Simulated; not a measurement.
# VPt3, PBE: a self-consistent calculation at fixed positions

Program: an electronic-structure code (development build), plane waves with its own PAW datasets. The cell is a slab in vacuum. It was generated, and needn't be a real material.

## Input

Lengths are in Å, energies in eV and positions fractional. Keys for the starting density, mixing and convergence are left out.

```yaml
crystal:
  lattice:
    - [3.803645, 0.0, 0.0]
    - [0.291146, 5.531037, 0.0]
    - [0.0, 0.0, 15.676957]
  atoms:
    - { symbol: V, position: [0.942504, 0.64684, 0.108902] }
    - { symbol: Pt, position: [0.051848, 0.117384, 0.128146] }
    - { symbol: Pt, position: [0.48642, 0.866031, 0.046699] }
    - { symbol: Pt, position: [0.51193, 0.380455, 0.039752] }
kpoints:
  mp_grid: { grid: [5, 3, 1], shift: [0.5, 0.0, 0.0] }
magnetization:
  spin_polarized: false
scf:
  occupations: { method: fermi_dirac }
  lower_state_search: "off"
hamiltonian:
  pseudopotentials: { kind: paw }
  xc: pbe
basis:
  ecutwfc: 420
```

## Result

- Free energy: -40478.0749 eV per cell, -10119.5187 eV per atom (its zero depends on the PAW datasets)
- Energy extrapolated to zero smearing: -40477.9880 eV per cell
- Valence electrons: 67
- k-points at the start of the run: 8
- Spin: not polarised

Electrons near each atom are the smooth valence density's integral over a sphere (radii in Å: V 1.40, Pt 1.40). The spheres may overlap, only waves up to 11 Å⁻¹ are summed, and the values aren't ionic charges.

| Atom | Electrons |
|---|---|
| V 1 | 12.21 |
| Pt 2 | 16.91 |
| Pt 3 | 17.06 |
| Pt 4 | 16.86 |

Long-wave Fourier components of the smooth valence density, as its integral over the cell times exp(-iG·r), in electrons:

| h k l | d, Å | Re | Im |
|---|---|---|---|
| 0 0 1 | 15.677 | 56.1 | -30.2 |
| 0 0 2 | 7.838 | 30.2 | -45.4 |
| 0 1 0 | 5.531 | 3.70 | -0.54 |
| 0 0 3 | 5.226 | 4.32 | -41.6 |
| 0 1 1 | 5.216 | 0.32 | -3.62 |
| 0 1 -1 | 5.216 | 2.71 | 4.70 |
| 0 1 2 | 4.519 | -3.38 | -2.25 |
| 0 1 -2 | 4.519 | -2.76 | 7.20 |
| 0 0 4 | 3.919 | -10.0 | -26.3 |
| 0 1 3 | 3.799 | -3.68 | 1.39 |
| 0 1 -3 | 3.799 | -8.54 | 4.18 |
| 1 0 0 | 3.798 | -4.64 | -0.91 |
| 1 0 1 | 3.692 | -10.1 | -7.65 |
| 1 0 -1 | 3.692 | -8.25 | 6.98 |

This state isn't known to be the ground state.
